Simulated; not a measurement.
# C4OH5, HSE06: a self-consistent calculation at fixed positions

Program: an electronic-structure code (development build), plane waves with its own PAW datasets. The system is an isolated atom, molecule or cluster in a periodic box.

## Input

Lengths are in Å, energies in eV and positions fractional. Keys for the starting density, mixing and convergence are left out.

```yaml
crystal:
  lattice:
    - [13.559114, 0.0, 0.0]
    - [0.0, 11.289335, 0.0]
    - [0.0, 0.0, 11.307013]
  atoms:
    - { symbol: C, position: [0.614623697, 0.470777336, 0.450037909], spin: 0.0 }
    - { symbol: C, position: [0.59056383, 0.491611783, 0.573467334], spin: 1.0 }
    - { symbol: O, position: [0.560858224, 0.613413465, 0.589364725], spin: 0.0 }
    - { symbol: C, position: [0.460934061, 0.621948107, 0.547695903], spin: 0.0 }
    - { symbol: C, position: [0.378957264, 0.624739549, 0.510349552], spin: 0.0 }
    - { symbol: H, position: [0.570144262, 0.51696282, 0.38739916], spin: 0.0 }
    - { symbol: H, position: [0.602992941, 0.369168934, 0.43085503], spin: 0.0 }
    - { symbol: H, position: [0.690869216, 0.484787602, 0.431661987], spin: 0.0 }
    - { symbol: H, position: [0.534766413, 0.436237943, 0.61260084], spin: 0.0 }
    - { symbol: H, position: [0.309130784, 0.630831066, 0.476142612], spin: 0.0 }
kpoints:
  mp_grid: { grid: [1, 1, 1], shift: [0, 0, 0] }
magnetization:
  spin_polarized: true
scf:
  occupations: { method: fermi_dirac }
hamiltonian:
  pseudopotentials: { kind: paw }
  xc: hse06
basis:
  ecutwfc: 420
```

## Result

- Free energy: -1644.8993 eV per cell, -164.4899 eV per atom (its zero depends on the PAW datasets)
- Valence electrons: 27
- k-points at the start of the run: 1
- Spin: collinear
- Total spin moment of the cell: about 1.0 μB

Electrons near each atom are the smooth valence density's integral over a sphere (radii in Å: C 1.06, O 0.95, H 0.66). The spheres may overlap, only waves up to 11 Å⁻¹ are summed, and the values aren't ionic charges. The spin moments are the program's own, from other spheres that don't overlap.

| Atom | Electrons | Spin moment, μB |
|---|---|---|
| C 1 | 4.72 | 0.00 |
| C 2 | 4.46 | 0.18 |
| O 3 | 5.88 | 0.01 |
| C 4 | 4.63 | 0.01 |
| C 5 | 4.62 | 0.00 |
| H 6 | 0.90 | 0.01 |
| H 7 | 0.78 | 0.00 |
| H 8 | 0.90 | 0.02 |
| H 9 | 0.90 | 0.00 |
| H 10 | 0.91 | 0.00 |

Long-wave Fourier components of the smooth valence density, as its integral over the cell times exp(-iG·r), in electrons:

| h k l | d, Å | Re | Im |
|---|---|---|---|
| 1 0 0 | 13.559 | -21.6 | 4.46 |
| 0 0 1 | 11.307 | -23.7 | 4.17 |
| 0 1 0 | 11.289 | -21.6 | 8.05 |
| 1 0 1 | 8.684 | 18.6 | -7.62 |
| 1 0 -1 | 8.684 | 19.1 | 0.74 |
| 1 1 0 | 8.676 | 20.0 | -11.6 |
| 1 -1 0 | 8.676 | 14.5 | 1.95 |
| 0 1 1 | 7.989 | 15.9 | -10.3 |
| 0 1 -1 | 7.989 | 22.0 | -4.21 |
| 1 1 1 | 6.883 | -14.9 | 12.3 |
| 1 1 -1 | 6.883 | -20.5 | 7.57 |
| 1 -1 1 | 6.883 | -14.9 | 1.70 |
| 1 -1 -1 | 6.883 | -9.75 | -5.96 |
| 2 0 0 | 6.780 | 9.68 | -7.31 |

This state isn't known to be the ground state.
